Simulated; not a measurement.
# CSiCl, PBE: a self-consistent calculation at fixed positions

Program: an electronic-structure code (development build), plane waves with its own PAW datasets. The system is an isolated atom, molecule or cluster in a periodic box.

## Input

Lengths are in Å, energies in eV and positions fractional. Keys for the starting density, mixing and convergence are left out.

```yaml
crystal:
  lattice:
    - [12.563969, 0.0, 0.0]
    - [0.0, 9.539075, 0.0]
    - [0.0, 0.0, 11.447449]
  atoms:
    - { symbol: C, position: [0.383064281, 0.506892269, 0.409054241], spin: 1.75 }
    - { symbol: Si, position: [0.483378666, 0.500668353, 0.485119312] }
    - { symbol: Cl, position: [0.616935719, 0.493107731, 0.590945759] }
kpoints:
  mp_grid: { grid: [1, 1, 1], shift: [0.0, 0.0, 0.0] }
magnetization:
  spin_polarized: true
scf:
  occupations: { method: cold, width: 0.0146 }
  lower_state_search: "off"
hamiltonian:
  pseudopotentials: { kind: paw }
  xc: pbe
basis:
  ecutwfc: 420
```

## Result

- Free energy: -1959.3949 eV per cell, -653.1316 eV per atom (its zero depends on the PAW datasets)
- Valence electrons: 15
- Spin: collinear
- Total spin moment of the cell: about 1.0 μB

Electrons near each atom are the smooth valence density's integral over a sphere (radii in Å: C 1.06, Si 1.40, Cl 1.28). The spheres may overlap, only waves up to 11 Å⁻¹ are summed, and the values aren't ionic charges. The spin moments are the program's own, from other spheres that don't overlap.

| Atom | Electrons | Spin moment, μB |
|---|---|---|
| C 1 | 3.61 | 0.23 |
| Si 2 | 4.11 | 0.03 |
| Cl 3 | 6.22 | 0.02 |

Long-wave Fourier components of the smooth valence density, as its integral over the cell times exp(-iG·r), in electrons:

| h k l | d, Å | Re | Im |
|---|---|---|---|
| 1 0 0 | 12.564 | -11.4 | 1.34 |
| 0 0 1 | 11.447 | -12.4 | 1.03 |
| 0 1 0 | 9.539 | -13.8 | -0.09 |
| 1 0 1 | 8.462 | 5.71 | -1.72 |
| 1 0 -1 | 8.462 | 13.4 | -0.35 |
| 1 1 0 | 7.597 | 10.7 | -1.20 |
| 1 -1 0 | 7.597 | 10.2 | -1.30 |
| 0 1 1 | 7.328 | 11.7 | -0.88 |
| 0 1 -1 | 7.328 | 11.1 | 1.06 |
| 1 1 1 | 6.330 | -5.60 | 1.59 |
| 1 1 -1 | 6.330 | -12.3 | 0.25 |
| 1 -1 1 | 6.330 | -4.75 | 1.65 |
| 1 -1 -1 | 6.330 | -12.3 | 0.39 |
| 2 0 0 | 6.282 | 3.61 | -1.64 |

This state isn't known to be the ground state.
